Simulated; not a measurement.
# O6Ti2B2, a composed functional: a self-consistent calculation at fixed positions

Program: an electronic-structure code (development build), plane waves with its own PAW datasets. The cell matches entry 8103469 of the Crystallography Open Database, at 1.012 times its volume per atom.

## Input

Lengths are in Å, energies in eV and positions fractional. Keys for the starting density, mixing and convergence are left out.

```yaml
crystal:
  lattice:
    - [2.34512536, 1.35396194, 5.00227492]
    - [-2.34512536, 1.35396194, 5.00227492]
    - [0.0, -2.70791384, 5.00227492]
  atoms:
    - { symbol: O, position: [0.95163, 0.25, 0.54837] }
    - { symbol: O, position: [0.54837, 0.95163, 0.25] }
    - { symbol: O, position: [0.25, 0.54837, 0.95163] }
    - { symbol: O, position: [0.04837, 0.75, 0.45163] }
    - { symbol: O, position: [0.45163, 0.04837, 0.75] }
    - { symbol: O, position: [0.75, 0.45163, 0.04837] }
    - { symbol: Ti, position: [0.0, 0.0, 0.0] }
    - { symbol: Ti, position: [0.5, 0.5, 0.5] }
    - { symbol: B, position: [0.25, 0.25, 0.25] }
    - { symbol: B, position: [0.75, 0.75, 0.75] }
kpoints:
  mp_grid: { grid: [5, 5, 5], shift: [0.0, 0.0, 0.0] }
magnetization:
  spin_polarized: false
scf:
  occupations: { method: fermi_dirac }
  lower_state_search: "off"
hamiltonian:
  pseudopotentials: { kind: paw }
  xc: { exchange: { slater: 0.21, rpw86: 0.79 }, correlation: lda }
basis:
  ecutwfc: 420
```

## Result

- Free energy: -8833.6783 eV per cell, -883.3678 eV per atom (its zero depends on the PAW datasets)
- Energy extrapolated to zero smearing: -8833.5077 eV per cell
- Valence electrons: 66
- k-points at the start of the run: 19
- Spin: not polarised

Electrons near each atom are the smooth valence density's integral over a sphere (radii in Å: O 0.95, Ti 1.40, B 1.15). The spheres may overlap, only waves up to 11 Å⁻¹ are summed, and the values aren't ionic charges.

| Atom | Electrons |
|---|---|
| O 1 | 5.92 |
| O 2 | 5.92 |
| O 3 | 5.92 |
| O 4 | 5.92 |
| O 5 | 5.92 |
| O 6 | 5.92 |
| Ti 7 | 11.24 |
| Ti 8 | 11.24 |
| B 9 | 5.03 |
| B 10 | 5.03 |

Long-wave Fourier components of the smooth valence density, as its integral over the cell times exp(-iG·r), in electrons:

| h k l | d, Å | Re | Im |
|---|---|---|---|
| 0 1 1 | 3.572 | 9.35 | 0.00 |
| 1 0 1 | 3.572 | 9.35 | 0.00 |
| 1 1 0 | 3.572 | 9.35 | 0.00 |
| 1 1 2 | 2.756 | 19.0 | 0.00 |
| 1 2 1 | 2.756 | 19.0 | 0.00 |
| 2 1 1 | 2.756 | 19.0 | 0.00 |
| 2 2 2 | 2.501 | -13.1 | 0.00 |
| 1 -1 0 | 2.345 | 2.47 | 0.00 |
| 0 1 -1 | 2.345 | 2.47 | 0.00 |
| 1 0 -1 | 2.345 | 2.47 | 0.00 |
| 0 1 2 | 2.123 | -16.6 | 0.00 |
| 0 2 1 | 2.123 | 16.6 | 0.00 |
| 1 0 2 | 2.123 | 16.6 | 0.00 |
| 2 0 1 | 2.123 | -16.6 | 0.00 |

This state isn't known to be the ground state.
